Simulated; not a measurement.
# ZnMgC2O6, r2SCAN: a self-consistent calculation at fixed positions

Program: an electronic-structure code (development build), plane waves with its own PAW datasets. The cell is a known structure type with other elements put in, then strained and with its atoms displaced. It was generated, and needn't be a real material.

## Input

Lengths are in Å, energies in eV and positions fractional. Keys for the starting density, mixing and convergence are left out.

```yaml
crystal:
  lattice:
    - [2.375147, 4.005764, -0.078731]
    - [-2.538215, 4.099911, 0.029099]
    - [-0.06333, -2.733166, 5.022908]
  atoms:
    - { symbol: Zn, position: [0.019501, 0.994426, 0.004441] }
    - { symbol: Mg, position: [0.511439, 0.50512, 0.509082] }
    - { symbol: C, position: [0.227437, 0.236305, 0.702007] }
    - { symbol: C, position: [0.759199, 0.75061, 0.279383] }
    - { symbol: O, position: [0.751238, 0.775675, 0.848948] }
    - { symbol: O, position: [0.32333, 0.771247, 0.857085] }
    - { symbol: O, position: [0.689726, 0.327411, 0.799268] }
    - { symbol: O, position: [0.199537, 0.285902, 0.164203] }
    - { symbol: O, position: [0.753461, 0.221039, 0.167504] }
    - { symbol: O, position: [0.264173, 0.666844, 0.175105] }
kpoints:
  mp_grid: { grid: [5, 4, 4], shift: [0.5, 0.0, 0.0] }
magnetization:
  spin_polarized: false
scf:
  occupations: { method: methfessel_paxton, width: 0.0108 }
  lower_state_search: "off"
hamiltonian:
  pseudopotentials: { kind: paw }
  xc: r2scan
basis:
  ecutwfc: 500
```

## Result

- Free energy: -9134.3686 eV per cell, -913.4369 eV per atom (its zero depends on the PAW datasets)
- Energy extrapolated to zero smearing: -9134.3686 eV per cell
- Valence electrons: 66
- k-points at the start of the run: 42
- Spin: not polarised

Electrons near each atom are the smooth valence density's integral over a sphere (radii in Å: Zn 1.40, Mg 1.40, C 1.06, O 0.95). The spheres may overlap, only waves up to 11 Å⁻¹ are summed, and the values aren't ionic charges.

| Atom | Electrons |
|---|---|
| Zn 1 | 15.25 |
| Mg 2 | 9.80 |
| C 3 | 2.78 |
| C 4 | 2.76 |
| O 5 | 5.57 |
| O 6 | 5.58 |
| O 7 | 5.51 |
| O 8 | 5.57 |
| O 9 | 5.65 |
| O 10 | 5.52 |

Long-wave Fourier components of the smooth valence density, as its integral over the cell times exp(-iG·r), in electrons:

| h k l | d, Å | Re | Im |
|---|---|---|---|
| 0 0 1 | 5.002 | 16.3 | -0.26 |
| 0 1 0 | 4.145 | -1.84 | 0.53 |
| 1 0 0 | 3.932 | -0.84 | -0.04 |
| 1 1 -1 | 3.924 | 0.97 | -0.34 |
| 1 0 -1 | 3.686 | 19.6 | 2.84 |
| 0 1 -1 | 3.662 | 18.9 | 1.16 |
| 1 1 0 | 3.544 | 20.2 | -1.99 |
| 0 1 1 | 2.866 | 10.5 | 2.30 |
| 1 1 -2 | 2.771 | 9.38 | 0.29 |
| 1 0 1 | 2.715 | 9.10 | -5.94 |
| 0 0 2 | 2.501 | -0.12 | -1.69 |
| 1 0 -2 | 2.481 | 8.33 | 1.00 |
| 1 -1 0 | 2.453 | 10.8 | 2.35 |
| 0 1 -2 | 2.419 | 13.2 | 0.66 |

This state isn't known to be the ground state.
